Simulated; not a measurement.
# H4K2N2, PBE: a self-consistent calculation at fixed positions

Program: an electronic-structure code (development build), plane waves with its own PAW datasets. The cell is strained, with displaced atoms. It was generated, and needn't be a real material.

## Input

Lengths are in Å, energies in eV and positions fractional. Keys for the starting density, mixing and convergence are left out.

```yaml
crystal:
  lattice:
    - [4.472524, 0.0021, 0.021145]
    - [0.001788, 3.843999, 0.022807]
    - [-0.584763, 0.03588, 6.088337]
  atoms:
    - { symbol: H, position: [0.268427, 0.060936, 0.858157] }
    - { symbol: H, position: [0.70746, 0.54425, 0.126513] }
    - { symbol: H, position: [0.719086, 0.965401, 0.121364] }
    - { symbol: H, position: [0.290989, 0.471249, 0.895173] }
    - { symbol: K, position: [0.24414, 0.263596, 0.296671] }
    - { symbol: K, position: [0.758985, 0.737341, 0.706059] }
    - { symbol: "N", position: [0.286549, 0.248246, 0.774808] }
    - { symbol: "N", position: [0.724761, 0.75808, 0.219873] }
kpoints:
  mp_grid: { grid: [4, 5, 3], shift: [0.5, 0.5, 0.0] }
magnetization:
  spin_polarized: false
scf:
  occupations: { method: cold, width: 0.0437 }
  lower_state_search: "off"
hamiltonian:
  pseudopotentials: { kind: paw }
  xc: pbe
basis:
  ecutwfc: 420
```

## Result

- Free energy: -3908.8993 eV per cell, -488.6124 eV per atom (its zero depends on the PAW datasets)
- Energy extrapolated to zero smearing: -3908.8993 eV per cell
- Valence electrons: 32
- k-points at the start of the run: 30
- Spin: not polarised

Electrons near each atom are the smooth valence density's integral over a sphere (radii in Å: H 0.66, K 1.40, N 1.02). The spheres may overlap, only waves up to 11 Å⁻¹ are summed, and the values aren't ionic charges.

| Atom | Electrons |
|---|---|
| H 1 | 1.27 |
| H 2 | 1.00 |
| H 3 | 1.03 |
| H 4 | 0.80 |
| K 5 | 7.86 |
| K 6 | 7.85 |
| N 7 | 5.23 |
| N 8 | 5.24 |

Long-wave Fourier components of the smooth valence density, as its integral over the cell times exp(-iG·r), in electrons:

| h k l | d, Å | Re | Im |
|---|---|---|---|
| 0 0 1 | 6.091 | -0.23 | 0.05 |
| 1 0 0 | 4.454 | -1.70 | 0.04 |
| 0 1 0 | 3.844 | -0.79 | -0.03 |
| 1 0 -1 | 3.762 | 0.92 | 0.36 |
| 1 0 1 | 3.449 | -2.42 | 0.10 |
| 0 1 1 | 3.268 | -1.99 | 0.14 |
| 0 1 -1 | 3.233 | 2.36 | 0.26 |
| 0 0 2 | 3.045 | -15.5 | -0.10 |
| 1 1 0 | 2.913 | -17.3 | 0.55 |
| 1 -1 0 | 2.907 | 17.3 | -0.12 |
| 1 -1 -1 | 2.696 | -3.73 | 0.07 |
| 1 1 -1 | 2.681 | 1.95 | 0.11 |
| 1 0 -2 | 2.628 | -7.95 | 0.00 |
| 1 1 1 | 2.578 | 0.47 | 0.08 |

This state isn't known to be the ground state.
